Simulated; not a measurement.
# KScS2Se, PBE: a self-consistent calculation at fixed positions

Program: an electronic-structure code (development build), plane waves with its own PAW datasets. The cell is a crystal's, with a point defect. It was generated, and needn't be a real material.

## Input

Lengths are in Å, energies in eV and positions fractional. Keys for the starting density, mixing and convergence are left out.

```yaml
crystal:
  lattice:
    - [4.239437, -0.004714, -0.013185]
    - [-2.123801, 3.672764, 0.033074]
    - [-0.022328, -2.388839, 8.030188]
  atoms:
    - { symbol: K, position: [0.996818, 0.003919, 0.984897] }
    - { symbol: Sc, position: [0.532897, 0.988329, 0.512229] }
    - { symbol: S, position: [0.245929, 0.479918, 0.695403] }
    - { symbol: S, position: [0.75684, 0.518583, 0.301279] }
    - { symbol: Se, position: [0.277528, 0.270589, 0.348189] }
kpoints:
  mp_grid: { grid: [5, 5, 3], shift: [0.0, 0.0, 0.5] }
magnetization:
  spin_polarized: false
scf:
  occupations: { method: fermi_dirac }
  lower_state_search: "off"
hamiltonian:
  pseudopotentials: { kind: paw }
  xc: pbe
basis:
  ecutwfc: 420
```

## Result

- Free energy: -10948.9437 eV per cell, -2189.7887 eV per atom (its zero depends on the PAW datasets)
- Energy extrapolated to zero smearing: -10948.9399 eV per cell
- Valence electrons: 48
- k-points at the start of the run: 38
- Spin: not polarised

Electrons near each atom are the smooth valence density's integral over a sphere (radii in Å: K 1.40, Sc 1.40, S 1.32, Se 1.40). The spheres may overlap, only waves up to 11 Å⁻¹ are summed, and the values aren't ionic charges.

| Atom | Electrons |
|---|---|
| K 1 | 7.84 |
| Sc 2 | 9.50 |
| S 3 | 5.26 |
| S 4 | 5.95 |
| Se 5 | 15.88 |

Long-wave Fourier components of the smooth valence density, as its integral over the cell times exp(-iG·r), in electrons:

| h k l | d, Å | Re | Im |
|---|---|---|---|
| 0 0 1 | 8.047 | -14.1 | -10.6 |
| 0 0 2 | 4.024 | 3.34 | 11.8 |
| 1 -1 0 | 3.639 | 11.7 | 1.76 |
| 1 0 0 | 3.627 | -2.95 | -10.5 |
| 0 1 -1 | 3.621 | 10.9 | 3.97 |
| 0 1 0 | 3.526 | 4.58 | -11.5 |
| 1 0 -1 | 3.507 | 17.1 | 4.05 |
| 1 -1 1 | 3.503 | -1.54 | -11.1 |
| 1 -1 -1 | 3.156 | 10.9 | 7.82 |
| 1 0 1 | 3.137 | 9.02 | 6.78 |
| 0 1 -2 | 3.116 | 6.33 | 5.34 |
| 0 1 1 | 2.942 | -6.98 | 7.62 |
| 1 0 -2 | 2.918 | -7.85 | 4.64 |
| 1 -1 2 | 2.906 | -1.22 | 13.9 |

This state isn't known to be the ground state.
